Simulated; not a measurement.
# Pt8Ho4, PBE: a self-consistent calculation at fixed positions

Program: an electronic-structure code (development build), plane waves with its own PAW datasets. The cell is strained, with displaced atoms. It was generated, and needn't be a real material.

## Input

Lengths are in Å, energies in eV and positions fractional. Keys for the starting density, mixing and convergence are left out.

```yaml
crystal:
  lattice:
    - [-3.915827, 7.741862, 3.831197]
    - [3.887587, -0.018662, 3.84028]
    - [3.883903, 3.862458, -0.014978]
  atoms:
    - { symbol: Pt, position: [0.327499, 0.95198, 0.580635] }
    - { symbol: Pt, position: [0.80702, 0.392689, 0.668881] }
    - { symbol: Pt, position: [0.063317, 0.670348, 0.641348] }
    - { symbol: Pt, position: [0.559515, 0.158989, 0.598582] }
    - { symbol: Pt, position: [0.3359, 0.945341, 0.156998] }
    - { symbol: Pt, position: [0.806686, 0.38835, 0.155847] }
    - { symbol: Pt, position: [0.290358, 0.43627, 0.674315] }
    - { symbol: Pt, position: [0.820693, 0.943596, 0.591748] }
    - { symbol: Ho, position: [0.012055, 0.971456, 0.96397] }
    - { symbol: Ho, position: [0.493261, 0.521379, 0.984818] }
    - { symbol: Ho, position: [0.161701, 0.378313, 0.309568] }
    - { symbol: Ho, position: [0.615451, 0.945753, 0.251577] }
kpoints:
  mp_grid: { grid: [2, 4, 4], shift: [0.0, 0.0, 0.5] }
magnetization:
  spin_polarized: false
scf:
  occupations: { method: fermi_dirac }
  lower_state_search: "off"
hamiltonian:
  pseudopotentials: { kind: paw }
  xc: pbe
basis:
  ecutwfc: 420
```

## Result

- Free energy: -145460.7584 eV per cell, -12121.7299 eV per atom (its zero depends on the PAW datasets)
- Energy extrapolated to zero smearing: -145459.3454 eV per cell
- Valence electrons: 228
- k-points at the start of the run: 16
- Spin: not polarised

Electrons near each atom are the smooth valence density's integral over a sphere (radii in Å: Pt 1.40, Ho 1.40). The spheres may overlap, only waves up to 11 Å⁻¹ are summed, and the values aren't ionic charges.

| Atom | Electrons |
|---|---|
| Pt 1 | 17.40 |
| Pt 2 | 17.01 |
| Pt 3 | 17.09 |
| Pt 4 | 17.18 |
| Pt 5 | 17.25 |
| Pt 6 | 17.16 |
| Pt 7 | 17.15 |
| Pt 8 | 17.08 |
| Ho 9 | 18.96 |
| Ho 10 | 19.04 |
| Ho 11 | 19.10 |
| Ho 12 | 19.21 |

Long-wave Fourier components of the smooth valence density, as its integral over the cell times exp(-iG·r), in electrons:

| h k l | d, Å | Re | Im |
|---|---|---|---|
| 1 0 0 | 8.943 | -6.32 | -5.23 |
| 0 1 1 | 4.676 | -13.2 | -5.25 |
| 1 0 1 | 4.670 | -2.37 | 15.7 |
| 0 1 0 | 4.651 | 9.89 | -10.2 |
| 1 -1 0 | 4.479 | -21.4 | 0.57 |
| 0 0 1 | 4.473 | -15.8 | 8.31 |
| 2 0 0 | 4.472 | -9.34 | 8.19 |
| 1 1 1 | 4.450 | 9.90 | -3.37 |
| 1 -1 -1 | 3.893 | 11.1 | -15.9 |
| 2 0 1 | 3.871 | 11.1 | 12.3 |
| 1 1 0 | 3.845 | 0.30 | 11.4 |
| 2 -1 0 | 3.570 | 13.0 | -16.5 |
| 1 0 -1 | 3.555 | -2.18 | -8.15 |
| 2 1 1 | 3.530 | 7.12 | 1.45 |

This state isn't known to be the ground state.
